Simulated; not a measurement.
# Cd2Yb4Se8, PBE: a self-consistent calculation at fixed positions

Program: an electronic-structure code (development build), plane waves with its own PAW datasets. The cell is strained, with displaced atoms. It was generated, and needn't be a real material.

## Input

Lengths are in Å, energies in eV and positions fractional. Keys for the starting density, mixing and convergence are left out.

```yaml
crystal:
  lattice:
    - [0.029403, 5.710135, 5.629128]
    - [5.68965, 0.023176, 5.635355]
    - [5.674555, 5.701267, 0.038271]
  atoms:
    - { symbol: Cd, position: [0.008543, 0.996998, 0.000841] }
    - { symbol: Cd, position: [0.243957, 0.244652, 0.257908] }
    - { symbol: Yb, position: [0.631048, 0.62481, 0.619336] }
    - { symbol: Yb, position: [0.123557, 0.626912, 0.62433] }
    - { symbol: Yb, position: [0.624098, 0.628177, 0.128609] }
    - { symbol: Yb, position: [0.62928, 0.120349, 0.62655] }
    - { symbol: Se, position: [0.375444, 0.378539, 0.37536] }
    - { symbol: Se, position: [0.379648, 0.877183, 0.877257] }
    - { symbol: Se, position: [0.372059, 0.394677, 0.865577] }
    - { symbol: Se, position: [0.870731, 0.382369, 0.872997] }
    - { symbol: Se, position: [0.865757, 0.383592, 0.375379] }
    - { symbol: Se, position: [0.868025, 0.867089, 0.878128] }
    - { symbol: Se, position: [0.376111, 0.863401, 0.381495] }
    - { symbol: Se, position: [0.863021, 0.879456, 0.384645] }
kpoints:
  mp_grid: { grid: [3, 3, 3], shift: [0.5, 0.0, 0.0] }
magnetization:
  spin_polarized: false
scf:
  occupations: { method: gaussian, width: 0.0228 }
  lower_state_search: "off"
hamiltonian:
  pseudopotentials: { kind: paw }
  xc: pbe
basis:
  ecutwfc: 420
```

## Result

- Free energy: -115457.8587 eV per cell, -8246.9899 eV per atom (its zero depends on the PAW datasets)
- Energy extrapolated to zero smearing: -115457.8555 eV per cell
- Valence electrons: 264
- k-points at the start of the run: 14
- Spin: not polarised

Electrons near each atom are the smooth valence density's integral over a sphere (radii in Å: Cd 1.40, Yb 1.40, Se 1.40). The spheres may overlap, only waves up to 11 Å⁻¹ are summed, and the values aren't ionic charges.

| Atom | Electrons |
|---|---|
| Cd 1 | 18.94 |
| Cd 2 | 18.94 |
| Yb 3 | 22.08 |
| Yb 4 | 22.06 |
| Yb 5 | 22.09 |
| Yb 6 | 22.05 |
| Se 7 | 15.09 |
| Se 8 | 15.15 |
| Se 9 | 15.09 |
| Se 10 | 15.10 |
| Se 11 | 15.16 |
| Se 12 | 15.12 |
| Se 13 | 15.16 |
| Se 14 | 15.15 |

Long-wave Fourier components of the smooth valence density, as its integral over the cell times exp(-iG·r), in electrons:

| h k l | d, Å | Re | Im |
|---|---|---|---|
| 1 1 1 | 6.568 | -15.2 | -14.3 |
| 0 1 0 | 6.533 | -14.3 | 17.3 |
| 1 0 0 | 6.523 | -13.2 | 14.9 |
| 0 0 1 | 6.509 | -15.7 | 13.1 |
| 1 0 1 | 5.694 | 0.57 | -0.77 |
| 0 1 1 | 5.667 | 0.01 | 0.57 |
| 1 1 0 | 5.613 | -1.07 | -1.96 |
| 1 1 2 | 4.022 | 31.3 | -1.48 |
| 1 -1 0 | 4.012 | 31.1 | 1.49 |
| 2 1 1 | 4.009 | 31.2 | -1.09 |
| 1 2 1 | 4.004 | 31.1 | -6.94 |
| 0 1 -1 | 3.986 | 31.4 | 1.12 |
| 1 0 -1 | 3.972 | 31.1 | -2.11 |
| 2 1 2 | 3.438 | 38.7 | -39.9 |

This state isn't known to be the ground state.
